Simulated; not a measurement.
# Cu3SbSi4, r2SCAN: a self-consistent calculation at fixed positions

Program: an electronic-structure code (development build), plane waves with its own PAW datasets. The cell is a known structure type with other elements put in, at an estimated volume. It was generated, and needn't be a real material.

## Input

Lengths are in Å, energies in eV and positions fractional. Keys for the starting density, mixing and convergence are left out.

```yaml
crystal:
  lattice:
    - [0.0, 5.122407, 0.0]
    - [5.122407, 0.0, 0.0]
    - [2.561204, 2.561204, -5.103495]
  atoms:
    - { symbol: Cu, position: [0.5, 0.5, 0.0] }
    - { symbol: Sb, position: [0.0, 0.0, 0.0] }
    - { symbol: Si, position: [0.61081, 0.61081, 0.26258] }
    - { symbol: Si, position: [0.38919, 0.87339, 0.73742] }
    - { symbol: Si, position: [0.12661, 0.12661, 0.26258] }
    - { symbol: Si, position: [0.87339, 0.38919, 0.73742] }
    - { symbol: Cu, position: [0.75, 0.25, 0.5] }
    - { symbol: Cu, position: [0.25, 0.75, 0.5] }
kpoints:
  mp_grid: { grid: [4, 4, 4], shift: [0.0, 0.0, 0.5] }
magnetization:
  spin_polarized: false
scf:
  occupations: { method: fermi_dirac, width: 0.0319 }
  lower_state_search: "off"
hamiltonian:
  pseudopotentials: { kind: paw }
  xc: r2scan
basis:
  ecutwfc: 500
```

## Result

- Free energy: -28942.2290 eV per cell, -3617.7786 eV per atom (its zero depends on the PAW datasets)
- Energy extrapolated to zero smearing: -28942.2253 eV per cell
- Valence electrons: 88
- k-points at the start of the run: 11
- Spin: not polarised

Electrons near each atom are the smooth valence density's integral over a sphere (radii in Å: Cu 1.40, Sb 1.40, Si 1.40). The spheres may overlap, only waves up to 11 Å⁻¹ are summed, and the values aren't ionic charges.

| Atom | Electrons |
|---|---|
| Cu 1 | 19.09 |
| Sb 2 | 13.81 |
| Si 3 | 3.87 |
| Si 4 | 3.87 |
| Si 5 | 3.87 |
| Si 6 | 3.87 |
| Cu 7 | 19.20 |
| Cu 8 | 19.20 |

Long-wave Fourier components of the smooth valence density, as its integral over the cell times exp(-iG·r), in electrons:

| h k l | d, Å | Re | Im |
|---|---|---|---|
| 0 0 1 | 5.104 | -5.87 | 0.00 |
| 0 1 0 | 4.578 | -5.50 | 0.00 |
| 1 0 0 | 4.578 | -5.50 | 0.00 |
| 0 1 1 | 4.578 | -5.50 | 0.00 |
| 1 0 1 | 4.578 | -5.50 | 0.00 |
| 1 -1 0 | 3.622 | -5.54 | 0.00 |
| 1 1 1 | 3.622 | -5.54 | 0.00 |
| 1 1 0 | 2.954 | 52.1 | -4.00 |
| 1 -1 1 | 2.954 | 52.1 | -4.00 |
| 1 -1 -1 | 2.954 | 52.1 | 4.00 |
| 1 1 2 | 2.954 | 52.1 | 4.00 |
| 0 1 -1 | 2.834 | -5.51 | 0.00 |
| 1 0 -1 | 2.834 | -5.51 | 0.00 |
| 0 1 2 | 2.834 | -5.51 | 0.00 |

This state isn't known to be the ground state.
